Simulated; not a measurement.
# Sb6Se9, revPBE: a self-consistent calculation at fixed positions

Program: an electronic-structure code (development build), plane waves with its own PAW datasets. The cell is a slab in vacuum. It was generated, and needn't be a real material.

## Input

Lengths are in Å, energies in eV and positions fractional. Keys for the starting density, mixing and convergence are left out.

```yaml
crystal:
  lattice:
    - [3.95021, 0.0, 0.0]
    - [-1.695092, -9.881502, 0.0]
    - [0.0, 0.0, 20.006654]
  atoms:
    - { symbol: Sb, position: [0.822138, 0.14934, 0.146617] }
    - { symbol: Sb, position: [0.328315, 0.08186, 0.336607] }
    - { symbol: Sb, position: [0.345653, 0.210569, 0.001743] }
    - { symbol: Sb, position: [0.67944, 0.822202, 0.017997] }
    - { symbol: Sb, position: [0.121749, 0.743176, 0.201876] }
    - { symbol: Sb, position: [0.517945, 0.707847, 0.36489] }
    - { symbol: Se, position: [0.978725, 0.361078, 0.043498] }
    - { symbol: Se, position: [0.469624, 0.335391, 0.234624] }
    - { symbol: Se, position: [0.781295, 0.270724, 0.388799] }
    - { symbol: Se, position: [0.521604, 0.60251, 0.137932] }
    - { symbol: Se, position: [0.937396, 0.523876, 0.295985] }
    - { symbol: Se, position: [0.37372, 0.509057, 0.473732] }
    - { symbol: Se, position: [0.298183, 0.003333, 0.086053] }
    - { symbol: Se, position: [0.623664, 0.910606, 0.263166] }
    - { symbol: Se, position: [0.207917, 0.85318, 0.415068] }
kpoints:
  mp_grid: { grid: [5, 2, 1], shift: [0.0, 0.5, 0.0] }
magnetization:
  spin_polarized: false
scf:
  occupations: { method: cold, width: 0.0391 }
  lower_state_search: "off"
hamiltonian:
  pseudopotentials: { kind: paw }
  xc: revpbe
basis:
  ecutwfc: 420
```

## Result

- Free energy: -88200.3751 eV per cell, -5880.0250 eV per atom (its zero depends on the PAW datasets)
- Energy extrapolated to zero smearing: -88200.3749 eV per cell
- Valence electrons: 234
- k-points at the start of the run: 5
- Spin: not polarised

Electrons near each atom are the smooth valence density's integral over a sphere (radii in Å: Sb 1.40, Se 1.40). The spheres may overlap, only waves up to 11 Å⁻¹ are summed, and the values aren't ionic charges.

| Atom | Electrons |
|---|---|
| Sb 1 | 12.91 |
| Sb 2 | 12.95 |
| Sb 3 | 13.09 |
| Sb 4 | 12.84 |
| Sb 5 | 12.98 |
| Sb 6 | 13.09 |
| Se 7 | 14.99 |
| Se 8 | 14.70 |
| Se 9 | 14.76 |
| Se 10 | 14.85 |
| Se 11 | 14.79 |
| Se 12 | 14.59 |
| Se 13 | 15.02 |
| Se 14 | 15.06 |
| Se 15 | 15.16 |

Long-wave Fourier components of the smooth valence density, as its integral over the cell times exp(-iG·r), in electrons:

| h k l | d, Å | Re | Im |
|---|---|---|---|
| 0 0 1 | 20.007 | 18.6 | -143 |
| 0 0 2 | 10.003 | 3.51 | 6.16 |
| 0 1 0 | 9.882 | 0.91 | 0.71 |
| 0 1 1 | 8.860 | 24.4 | -18.5 |
| 0 1 -1 | 8.860 | 9.98 | -15.0 |
| 0 1 2 | 7.030 | -5.33 | -13.8 |
| 0 1 -2 | 7.030 | 6.15 | -10.7 |
| 0 0 3 | 6.669 | 28.9 | -39.0 |
| 0 1 3 | 5.528 | 15.7 | -23.0 |
| 0 1 -3 | 5.528 | 21.8 | -3.24 |
| 0 0 4 | 5.002 | 5.86 | -7.52 |
| 0 2 0 | 4.941 | -13.3 | 10.3 |
| 0 2 1 | 4.797 | -12.4 | 3.02 |
| 0 2 -1 | 4.797 | -13.0 | -5.94 |

This state isn't known to be the ground state.
